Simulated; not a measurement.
# CClH3, r2SCAN: a self-consistent calculation at fixed positions

Program: an electronic-structure code (development build), plane waves with its own PAW datasets. The system is an isolated atom, molecule or cluster in a periodic box.

## Input

Lengths are in Å, energies in eV and positions fractional. Keys for the starting density, mixing and convergence are left out.

```yaml
crystal:
  lattice:
    - [12.742473, 0.0, 0.0]
    - [0.0, 13.432646, 0.0]
    - [0.0, 0.0, 12.717594]
  atoms:
    - { symbol: C, position: [0.510005611, 0.539363116, 0.496727336] }
    - { symbol: Cl, position: [0.475272608, 0.416446538, 0.44244273] }
    - { symbol: H, position: [0.560997377, 0.525885646, 0.560138587] }
    - { symbol: H, position: [0.539782922, 0.583553462, 0.439861413] }
    - { symbol: H, position: [0.439002623, 0.570422516, 0.528661183] }
kpoints:
  mp_grid: { grid: [1, 1, 1], shift: [0.0, 0.0, 0.0] }
magnetization:
  spin_polarized: false
scf:
  occupations: { method: fixed }
  lower_state_search: "off"
hamiltonian:
  pseudopotentials: { kind: paw }
  xc: r2scan
basis:
  ecutwfc: 500
```

## Result

- Free energy: -1384.1016 eV per cell, -276.8203 eV per atom (its zero depends on the PAW datasets)
- Valence electrons: 14
- k-points at the start of the run: 1
- Spin: not polarised

Electrons near each atom are the smooth valence density's integral over a sphere (radii in Å: C 1.06, Cl 1.28, H 0.66). The spheres may overlap, only waves up to 11 Å⁻¹ are summed, and the values aren't ionic charges.

| Atom | Electrons |
|---|---|
| C 1 | 4.56 |
| Cl 2 | 6.28 |
| H 3 | 0.93 |
| H 4 | 0.99 |
| H 5 | 0.90 |

Long-wave Fourier components of the smooth valence density, as its integral over the cell times exp(-iG·r), in electrons:

| h k l | d, Å | Re | Im |
|---|---|---|---|
| 0 1 0 | 13.433 | -12.3 | -1.53 |
| 1 0 0 | 12.742 | -13.3 | -0.60 |
| 0 0 1 | 12.718 | -12.9 | -2.36 |
| 1 1 0 | 9.245 | 11.1 | 1.90 |
| 1 -1 0 | 9.245 | 12.2 | -1.00 |
| 0 1 1 | 9.235 | 10.3 | 3.21 |
| 0 1 -1 | 9.235 | 12.5 | -0.67 |
| 1 0 1 | 9.002 | 11.9 | 2.78 |
| 1 0 -1 | 9.002 | 12.6 | -1.72 |
| 1 1 1 | 7.478 | -8.92 | -3.24 |
| 1 1 -1 | 7.478 | -11.6 | 0.05 |
| 1 -1 1 | 7.478 | -12.1 | -1.26 |
| 1 -1 -1 | 7.478 | -10.6 | 2.86 |
| 0 2 0 | 6.716 | 8.05 | 2.02 |

This state isn't known to be the ground state.
